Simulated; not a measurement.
# TmCu5, PBE: a self-consistent calculation at fixed positions

Program: an electronic-structure code (development build), plane waves with its own PAW datasets. The cell matches entry 1524138 of the Crystallography Open Database, at 0.977 times its volume per atom.

## Input

Lengths are in Å, energies in eV and positions fractional. Keys for the starting density, mixing and convergence are left out.

```yaml
crystal:
  lattice:
    - [0.0, 3.319874, 3.319874]
    - [3.319874, 0.0, 3.319874]
    - [3.319874, 3.319874, 0.0]
  atoms:
    - { symbol: Tm, position: [0.0, 0.0, 0.0] }
    - { symbol: Cu, position: [0.625, 0.625, 0.625] }
    - { symbol: Cu, position: [0.125, 0.625, 0.625] }
    - { symbol: Cu, position: [0.625, 0.625, 0.125] }
    - { symbol: Cu, position: [0.625, 0.125, 0.625] }
    - { symbol: Cu, position: [0.25, 0.25, 0.25] }
kpoints:
  mp_grid: { grid: [5, 5, 5], shift: [0.0, 0.0, 0.0] }
magnetization:
  spin_polarized: false
scf:
  occupations: { method: fermi_dirac }
  lower_state_search: "off"
hamiltonian:
  pseudopotentials: { kind: paw }
  xc: pbe
basis:
  ecutwfc: 420
```

## Result

- Free energy: -46036.9972 eV per cell, -7672.8329 eV per atom (its zero depends on the PAW datasets)
- Energy extrapolated to zero smearing: -46036.8131 eV per cell
- Valence electrons: 118
- k-points at the start of the run: 10
- Spin: not polarised

Electrons near each atom are the smooth valence density's integral over a sphere (radii in Å: Tm 1.40, Cu 1.40). The spheres may overlap, only waves up to 11 Å⁻¹ are summed, and the values aren't ionic charges.

| Atom | Electrons |
|---|---|
| Tm 1 | 21.16 |
| Cu 2 | 19.05 |
| Cu 3 | 19.05 |
| Cu 4 | 19.05 |
| Cu 5 | 19.05 |
| Cu 6 | 18.54 |

Long-wave Fourier components of the smooth valence density, as its integral over the cell times exp(-iG·r), in electrons:

| h k l | d, Å | Re | Im |
|---|---|---|---|
| 0 0 1 | 3.833 | -4.75 | 6.62 |
| 0 1 0 | 3.833 | -4.75 | 6.62 |
| 1 0 0 | 3.833 | -4.75 | 6.62 |
| 1 1 1 | 3.833 | -4.75 | -6.62 |
| 0 1 1 | 3.320 | 1.46 | 0.00 |
| 1 0 1 | 3.320 | 1.46 | 0.00 |
| 1 1 0 | 3.320 | 1.46 | 0.00 |
| 0 1 -1 | 2.348 | 26.1 | 0.00 |
| 1 0 -1 | 2.348 | 26.1 | 0.00 |
| 1 1 2 | 2.348 | 26.1 | 0.00 |
| 1 2 1 | 2.348 | 26.1 | 0.00 |
| 1 -1 0 | 2.348 | 26.1 | 0.00 |
| 2 1 1 | 2.348 | 26.1 | 0.00 |
| 0 1 2 | 2.002 | 27.6 | 27.4 |

This state isn't known to be the ground state.
